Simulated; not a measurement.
# Si4Nd2Co2, r2SCAN +U: a self-consistent calculation at fixed positions

Program: an electronic-structure code (development build), plane waves with its own PAW datasets. The cell is a known structure type with other elements put in, at an estimated volume. It was generated, and needn't be a real material.

## Input

Lengths are in Å, energies in eV and positions fractional. Keys for the starting density, mixing and convergence are left out.

```yaml
crystal:
  lattice:
    - [4.45557223, 0.0, 0.0]
    - [0.0, 4.0392727, 0.0]
    - [-1.74344423, 0.0, 8.04334598]
  atoms:
    - { symbol: Si, position: [0.03642, 0.25, 0.09074] }
    - { symbol: Si, position: [0.96358, 0.75, 0.90926] }
    - { symbol: Si, position: [0.66571, 0.25, 0.49133] }
    - { symbol: Si, position: [0.33429, 0.75, 0.50867] }
    - { symbol: Nd, position: [0.41301, 0.25, 0.79904] }
    - { symbol: Nd, position: [0.58699, 0.75, 0.20096] }
    - { symbol: Co, position: [0.11787, 0.25, 0.38695] }
    - { symbol: Co, position: [0.88213, 0.75, 0.61305] }
kpoints:
  mp_grid: { grid: [4, 5, 3], shift: [0.0, 0.0, 0.0] }
magnetization:
  spin_polarized: false
scf:
  occupations: { method: fermi_dirac }
hamiltonian:
  pseudopotentials: { kind: paw }
  xc: r2scan
  hubbard:
    projectors: all-electron-ortho-atomic
    sites:
      - { species: Co, l: d, u: 5.42, j: 0.44 }
      - { species: Nd, l: f, u: 7.98, j: 0.62 }
basis:
  ecutwfc: 500
```

## Result

- Free energy: -27496.8592 eV per cell, -3437.1074 eV per atom (its zero depends on the PAW datasets)
- Energy extrapolated to zero smearing: -27496.7699 eV per cell
- Valence electrons: 78
- k-points at the start of the run: 31 (the crystal's symmetry wasn't imposed)
- Spin: not polarised

Electrons near each atom are the smooth valence density's integral over a sphere (radii in Å: Si 1.40, Nd 1.40, Co 1.39). The spheres may overlap, only waves up to 11 Å⁻¹ are summed, and the values aren't ionic charges.

| Atom | Electrons |
|---|---|
| Si 1 | 3.42 |
| Si 2 | 3.42 |
| Si 3 | 3.62 |
| Si 4 | 3.62 |
| Nd 5 | 11.62 |
| Nd 6 | 11.62 |
| Co 7 | 17.05 |
| Co 8 | 17.05 |

Eigenvalues of the Hubbard occupation matrices (for one spin):

- Nd 5 4f: 0.00 0.00 0.00 0.01 0.01 0.81 0.98
- Nd 6 4f: 0.00 0.00 0.00 0.01 0.01 0.81 0.98
- Co 7 3d: 0.76 0.77 0.81 0.86 0.88
- Co 8 3d: 0.76 0.77 0.81 0.86 0.88

Long-wave Fourier components of the smooth valence density, as the integral over the cell of the density times exp(-iG·r), in electrons:

| h k l | d, Å | Re | Im |
|---|---|---|---|
| 0 0 1 | 8.043 | -18.2 | 0.00 |
| 1 0 0 | 4.354 | 7.65 | 0.00 |
| 1 0 -1 | 4.222 | -11.5 | 0.00 |
| 0 0 2 | 4.022 | -4.72 | 0.00 |
| 0 1 1 | 3.610 | -4.68 | 0.02 |
| 0 1 -1 | 3.610 | 4.68 | -0.02 |
| 1 0 1 | 3.529 | -19.7 | 0.00 |
| 1 0 -2 | 3.326 | -8.42 | 0.00 |
| 1 1 0 | 2.961 | -22.5 | -0.02 |
| 1 -1 0 | 2.961 | 22.5 | -0.02 |
| 1 1 -1 | 2.919 | 32.3 | 0.00 |
| 1 -1 -1 | 2.919 | -32.3 | 0.00 |
| 0 1 2 | 2.850 | 30.1 | 0.02 |
| 0 1 -2 | 2.850 | -30.1 | -0.02 |

This state isn't known to be the ground state. Spin polarisation was switched off, and a magnetic state may lie much lower.
